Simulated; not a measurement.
# CuO2Cs2, r2SCAN: a self-consistent calculation at fixed positions

Program: an electronic-structure code (development build), plane waves with its own PAW datasets. The cell matches entry 1536867 of the Crystallography Open Database, at 1.004 times its volume per atom.

## Input

Lengths are in Å, energies in eV and positions fractional. Keys for the starting density, mixing and convergence are left out.

```yaml
crystal:
  lattice:
    - [-1.99130943, 1.99130943, 7.28978475]
    - [1.99130943, -1.99130943, 7.28978475]
    - [1.99130943, 1.99130943, -7.28978475]
  atoms:
    - { symbol: Cu, position: [0.0, 0.0, 0.0] }
    - { symbol: O, position: [0.0, 0.5, 0.5] }
    - { symbol: O, position: [0.5, 0.0, 0.5] }
    - { symbol: Cs, position: [0.25, 0.75, 0.5] }
    - { symbol: Cs, position: [0.75, 0.25, 0.5] }
kpoints:
  mp_grid: { grid: [5, 5, 6], shift: [0.0, 0.0, 0.5] }
magnetization:
  spin_polarized: false
scf:
  occupations: { method: methfessel_paxton, width: 0.0178 }
  lower_state_search: "off"
hamiltonian:
  pseudopotentials: { kind: paw }
  xc: r2scan
basis:
  ecutwfc: 500
```

## Result

- Free energy: -19130.3201 eV per cell, -3826.0640 eV per atom (its zero depends on the PAW datasets)
- Energy extrapolated to zero smearing: -19130.3200 eV per cell
- Valence electrons: 49
- k-points at the start of the run: 45
- Spin: not polarised

Electrons near each atom are the smooth valence density's integral over a sphere (radii in Å: Cu 1.40, O 0.95, Cs 1.40). The spheres may overlap, only waves up to 11 Å⁻¹ are summed, and the values aren't ionic charges.

| Atom | Electrons |
|---|---|
| Cu 1 | 18.64 |
| O 2 | 5.46 |
| O 3 | 5.46 |
| Cs 4 | 7.02 |
| Cs 5 | 7.02 |

Long-wave Fourier components of the smooth valence density, as its integral over the cell times exp(-iG·r), in electrons:

| h k l | d, Å | Re | Im |
|---|---|---|---|
| 1 1 -1 | 7.290 | 15.3 | 0.00 |
| 0 1 0 | 3.842 | 15.7 | 0.00 |
| 0 1 -1 | 3.842 | 15.7 | 0.00 |
| 1 0 0 | 3.842 | 15.7 | 0.00 |
| 1 0 -1 | 3.842 | 15.7 | 0.00 |
| 2 2 -2 | 3.645 | 34.1 | 0.00 |
| 1 2 -1 | 3.080 | 14.5 | 0.00 |
| 1 2 -2 | 3.080 | 14.5 | 0.00 |
| 2 1 -1 | 3.080 | 14.5 | 0.00 |
| 2 1 -2 | 3.080 | 14.5 | 0.00 |
| 0 0 1 | 2.816 | 0.51 | 0.00 |
| 1 -1 0 | 2.816 | 0.49 | 0.00 |
| 0 2 -1 | 2.627 | 9.67 | 0.00 |
| 1 1 0 | 2.627 | 9.67 | 0.00 |

This state isn't known to be the ground state.
